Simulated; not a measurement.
# SnH6K2O18Ba4Ca2Te2, a composed functional: a self-consistent calculation at fixed positions

Program: an electronic-structure code (development build), plane waves with its own PAW datasets. The cell is a stack of two films. It was generated, and needn't be a real material.

## Input

Lengths are in Å, energies in eV and positions fractional. Keys for the starting density, mixing and convergence are left out.

```yaml
crystal:
  lattice:
    - [5.962318, -0.002763, -0.004308]
    - [2.51551, 5.418542, -0.016588]
    - [-0.011103, -0.042185, 15.328049]
  atoms:
    - { symbol: Sn, position: [0.414717, 0.352893, 0.1734] }
    - { symbol: H, position: [0.830075, 0.215704, 0.255856] }
    - { symbol: H, position: [0.594775, 0.664979, 0.103352] }
    - { symbol: H, position: [0.300483, 0.68867, 0.296664] }
    - { symbol: H, position: [0.996618, 0.497836, 0.093911] }
    - { symbol: H, position: [0.225527, 0.053033, 0.243549] }
    - { symbol: H, position: [0.531754, 0.024528, 0.050477] }
    - { symbol: K, position: [0.775299, 0.716257, 0.273815] }
    - { symbol: K, position: [0.056625, 0.993157, 0.07486] }
    - { symbol: O, position: [0.665122, 0.232694, 0.276866] }
    - { symbol: O, position: [0.657379, 0.484945, 0.102068] }
    - { symbol: O, position: [0.254255, 0.701836, 0.235808] }
    - { symbol: O, position: [0.159671, 0.481705, 0.072071] }
    - { symbol: O, position: [0.173665, 0.231077, 0.244607] }
    - { symbol: O, position: [0.567567, 0.020594, 0.112062] }
    - { symbol: Ba, position: [0.573933, 0.258243, 0.478376] }
    - { symbol: Ba, position: [0.908893, 0.587139, 0.796917] }
    - { symbol: Ba, position: [0.242275, 0.920375, 0.639091] }
    - { symbol: Ba, position: [0.57772, 0.250038, 0.956911] }
    - { symbol: Ca, position: [0.242941, 0.91822, 0.397511] }
    - { symbol: Ca, position: [0.577797, 0.255795, 0.719535] }
    - { symbol: Te, position: [0.905489, 0.58544, 0.557045] }
    - { symbol: Te, position: [0.249646, 0.914406, 0.879039] }
    - { symbol: O, position: [0.75394, 0.433457, 0.630771] }
    - { symbol: O, position: [0.093694, 0.760611, 0.95272] }
    - { symbol: O, position: [0.055769, 0.282649, 0.484047] }
    - { symbol: O, position: [0.395153, 0.615274, 0.804596] }
    - { symbol: O, position: [0.06098, 0.741681, 0.484782] }
    - { symbol: O, position: [0.388719, 0.075764, 0.805017] }
    - { symbol: O, position: [0.754542, 0.893386, 0.631658] }
    - { symbol: O, position: [0.081053, 0.233306, 0.951257] }
    - { symbol: O, position: [0.605736, 0.735572, 0.482828] }
    - { symbol: O, position: [0.929937, 0.07545, 0.806227] }
    - { symbol: O, position: [0.220469, 0.430594, 0.630736] }
    - { symbol: O, position: [0.546637, 0.767502, 0.95271] }
kpoints:
  mp_grid: { grid: [4, 4, 2], shift: [0.0, 0.0, 0.0] }
magnetization:
  spin_polarized: false
scf:
  occupations: { method: cold, width: 0.2547 }
  lower_state_search: "off"
hamiltonian:
  pseudopotentials: { kind: paw }
  xc: { exchange: r2scan, correlation: pbe }
basis:
  ecutwfc: 500
```

## Result

- Free energy: -60960.2066 eV per cell, -1741.7202 eV per atom (its zero depends on the PAW datasets)
- Energy extrapolated to zero smearing: -60960.2444 eV per cell
- Valence electrons: 238
- k-points at the start of the run: 20
- Spin: not polarised

Electrons near each atom are the smooth valence density's integral over a sphere (radii in Å: Sn 1.40, H 0.66, K 1.40, O 0.95, Ba 1.40, Ca 1.40, Te 1.40). The spheres may overlap, only waves up to 11 Å⁻¹ are summed, and the values aren't ionic charges.

| Atom | Electrons |
|---|---|
| Sn 1 | 12.48 |
| H 2 | 0.98 |
| H 3 | 1.02 |
| H 4 | 1.11 |
| H 5 | 0.99 |
| H 6 | 1.06 |
| H 7 | 1.09 |
| K 8 | 7.82 |
| K 9 | 8.01 |
| O 10 | 5.85 |
| O 11 | 5.84 |
| O 12 | 5.86 |
| O 13 | 5.82 |
| O 14 | 5.85 |
| O 15 | 5.92 |
| Ba 16 | 7.31 |
| Ba 17 | 7.31 |
| Ba 18 | 7.32 |
| Ba 19 | 7.36 |
| Ca 20 | 8.48 |
| Ca 21 | 8.62 |
| Te 22 | 14.91 |
| Te 23 | 14.96 |
| O 24 | 5.78 |
| O 25 | 5.72 |
| O 26 | 5.72 |
| O 27 | 5.74 |
| O 28 | 5.76 |
| O 29 | 5.79 |
| O 30 | 5.69 |
| O 31 | 5.65 |
| O 32 | 5.72 |
| O 33 | 5.70 |
| O 34 | 5.68 |
| O 35 | 5.68 |

Long-wave Fourier components of the smooth valence density, as its integral over the cell times exp(-iG·r), in electrons:

| h k l | d, Å | Re | Im |
|---|---|---|---|
| 0 0 1 | 15.328 | 6.51 | 14.5 |
| 0 0 2 | 7.664 | 7.42 | -11.4 |
| 0 1 0 | 5.420 | -0.97 | 1.93 |
| 1 0 0 | 5.409 | -1.47 | -15.4 |
| 0 1 -1 | 5.119 | 23.1 | -15.6 |
| 0 0 3 | 5.109 | -24.2 | 19.3 |
| 1 0 1 | 5.102 | -15.9 | -11.2 |
| 0 1 1 | 5.101 | 6.87 | -1.72 |
| 1 0 -1 | 5.099 | -10.8 | -27.3 |
| 1 1 0 | 5.030 | 2.28 | -2.12 |
| 1 1 -1 | 4.785 | 7.15 | 0.17 |
| 1 1 1 | 4.773 | 28.0 | 0.39 |
| 0 1 -2 | 4.436 | 12.6 | -14.8 |
| 1 0 2 | 4.421 | 37.3 | 4.17 |

This state isn't known to be the ground state.
